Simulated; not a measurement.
# Co2Al2O8Br, r2SCAN: a self-consistent calculation at fixed positions

Program: an electronic-structure code (development build), plane waves with its own PAW datasets. The cell is a crystal's, with a point defect. It was generated, and needn't be a real material.

## Input

Lengths are in Å, energies in eV and positions fractional. Keys for the starting density, mixing and convergence are left out.

```yaml
crystal:
  lattice:
    - [3.059652, 4.551052, 0.044846]
    - [3.029851, -4.531218, 0.049928]
    - [-0.10627, 0.003792, -6.744423]
  atoms:
    - { symbol: Co, position: [0.005318, 0.004141, 0.998638] }
    - { symbol: Co, position: [0.010863, 0.013932, 0.514796] }
    - { symbol: Al, position: [0.403046, 0.68129, 0.758303] }
    - { symbol: Al, position: [0.646741, 0.364659, 0.259299] }
    - { symbol: O, position: [0.24855, 0.771126, 0.957506] }
    - { symbol: O, position: [0.770362, 0.238562, 0.479379] }
    - { symbol: O, position: [0.760124, 0.226635, 0.017366] }
    - { symbol: O, position: [0.238735, 0.777953, 0.535693] }
    - { symbol: O, position: [0.224444, 0.257139, 0.756291] }
    - { symbol: O, position: [0.725687, 0.692644, 0.256123] }
    - { symbol: O, position: [0.269825, 0.217278, 0.251968] }
    - { symbol: O, position: [0.699718, 0.751494, 0.751686] }
    - { symbol: Br, position: [0.098209, 0.571941, 0.1882] }
kpoints:
  mp_grid: { grid: [4, 4, 3], shift: [0.0, 0.0, 0.0] }
magnetization:
  spin_polarized: false
scf:
  occupations: { method: fermi_dirac }
  lower_state_search: "off"
hamiltonian:
  pseudopotentials: { kind: paw }
  xc: r2scan
basis:
  ecutwfc: 500
```

## Result

- Free energy: -18671.3176 eV per cell, -1436.2552 eV per atom (its zero depends on the PAW datasets)
- Energy extrapolated to zero smearing: -18671.1751 eV per cell
- Valence electrons: 95
- k-points at the start of the run: 26
- Spin: not polarised

Electrons near each atom are the smooth valence density's integral over a sphere (radii in Å: Co 1.39, Al 1.40, O 0.95, Br 1.40). The spheres may overlap, only waves up to 11 Å⁻¹ are summed, and the values aren't ionic charges.

| Atom | Electrons |
|---|---|
| Co 1 | 15.92 |
| Co 2 | 15.91 |
| Al 3 | 4.28 |
| Al 4 | 3.73 |
| O 5 | 5.67 |
| O 6 | 5.49 |
| O 7 | 5.45 |
| O 8 | 5.50 |
| O 9 | 5.46 |
| O 10 | 5.62 |
| O 11 | 5.54 |
| O 12 | 5.73 |
| Br 13 | 6.01 |

Long-wave Fourier components of the smooth valence density, as its integral over the cell times exp(-iG·r), in electrons:

| h k l | d, Å | Re | Im |
|---|---|---|---|
| 0 0 1 | 6.742 | 1.97 | -2.08 |
| 1 0 0 | 5.072 | 30.6 | -3.92 |
| 0 1 0 | 5.041 | 25.5 | 0.32 |
| 1 -1 0 | 4.541 | 23.6 | 0.93 |
| 1 0 -1 | 4.103 | -2.39 | 0.57 |
| 0 1 -1 | 4.090 | 2.85 | -4.50 |
| 1 0 1 | 4.005 | 3.79 | -1.76 |
| 0 1 1 | 3.987 | -4.76 | 6.95 |
| 1 -1 1 | 3.769 | -6.76 | 4.22 |
| 1 -1 -1 | 3.764 | 4.48 | -2.91 |
| 0 0 2 | 3.371 | 20.5 | -2.76 |
| 1 1 0 | 3.044 | 24.6 | -6.27 |
| 1 0 -2 | 2.841 | 26.8 | 3.83 |
| 0 1 -2 | 2.837 | 28.3 | -2.05 |

This state isn't known to be the ground state.
